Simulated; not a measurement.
# In2Ag2Ho2, r2SCAN: a self-consistent calculation at fixed positions

Program: an electronic-structure code (development build), plane waves with its own PAW datasets. The cell is a known structure type with other elements put in, at an estimated volume. It was generated, and needn't be a real material.

## Input

Lengths are in Å, energies in eV and positions fractional. Keys for the starting density, mixing and convergence are left out.

```yaml
crystal:
  lattice:
    - [4.66621, 0.0, 0.0]
    - [-2.333105, 4.04106, 0.0]
    - [0.0, 0.0, 7.787222]
  atoms:
    - { symbol: In, position: [0.3333, 0.6667, 0.25] }
    - { symbol: In, position: [0.6666, 0.3333, 0.75] }
    - { symbol: Ag, position: [0.3333, 0.6667, 0.75] }
    - { symbol: Ag, position: [0.6666, 0.3333, 0.25] }
    - { symbol: Ho, position: [0.0, 0.0, 0.0] }
    - { symbol: Ho, position: [0.0, 0.0, 0.5] }
kpoints:
  mp_grid: { grid: [5, 5, 3], shift: [0.0, 0.0, 0.5] }
magnetization:
  spin_polarized: false
scf:
  occupations: { method: fermi_dirac, width: 0.0297 }
  lower_state_search: standard
hamiltonian:
  pseudopotentials: { kind: paw }
  xc: r2scan
basis:
  ecutwfc: 500
```

## Result

- Free energy: -49089.5388 eV per cell, -8181.5898 eV per atom (its zero depends on the PAW datasets)
- Energy extrapolated to zero smearing: -49089.4574 eV per cell
- Valence electrons: 106
- k-points at the start of the run: 18
- Spin: not polarised

Electrons near each atom are the smooth valence density's integral over a sphere (radii in Å: In 1.40, Ag 1.40, Ho 1.40). The spheres may overlap, only waves up to 11 Å⁻¹ are summed, and the values aren't ionic charges.

| Atom | Electrons |
|---|---|
| In 1 | 11.63 |
| In 2 | 11.63 |
| Ag 3 | 18.20 |
| Ag 4 | 18.20 |
| Ho 5 | 18.81 |
| Ho 6 | 18.81 |

Long-wave Fourier components of the smooth valence density, as the integral over the cell of the density times exp(-iG·r), in electrons:

| h k l | d, Å | Re | Im |
|---|---|---|---|
| 0 1 0 | 4.041 | 7.52 | 0.00 |
| 1 0 0 | 4.041 | 7.50 | -0.01 |
| 1 -1 0 | 4.041 | 7.50 | -0.01 |
| 0 0 2 | 3.894 | -16.6 | 0.00 |
| 0 1 1 | 3.587 | -9.42 | 0.00 |
| 0 1 -1 | 3.587 | 9.42 | 0.00 |
| 1 0 1 | 3.587 | 9.42 | 0.00 |
| 1 0 -1 | 3.587 | -9.42 | 0.00 |
| 1 -1 1 | 3.587 | -9.42 | 0.00 |
| 1 -1 -1 | 3.587 | 9.42 | 0.00 |
| 0 1 2 | 2.804 | 44.9 | 0.00 |
| 0 1 -2 | 2.804 | 44.9 | 0.00 |
| 1 0 2 | 2.804 | 44.9 | 0.01 |
| 1 0 -2 | 2.804 | 44.9 | 0.01 |

This state isn't known to be the ground state. Spin polarisation was switched off, and a magnetic state may lie much lower.
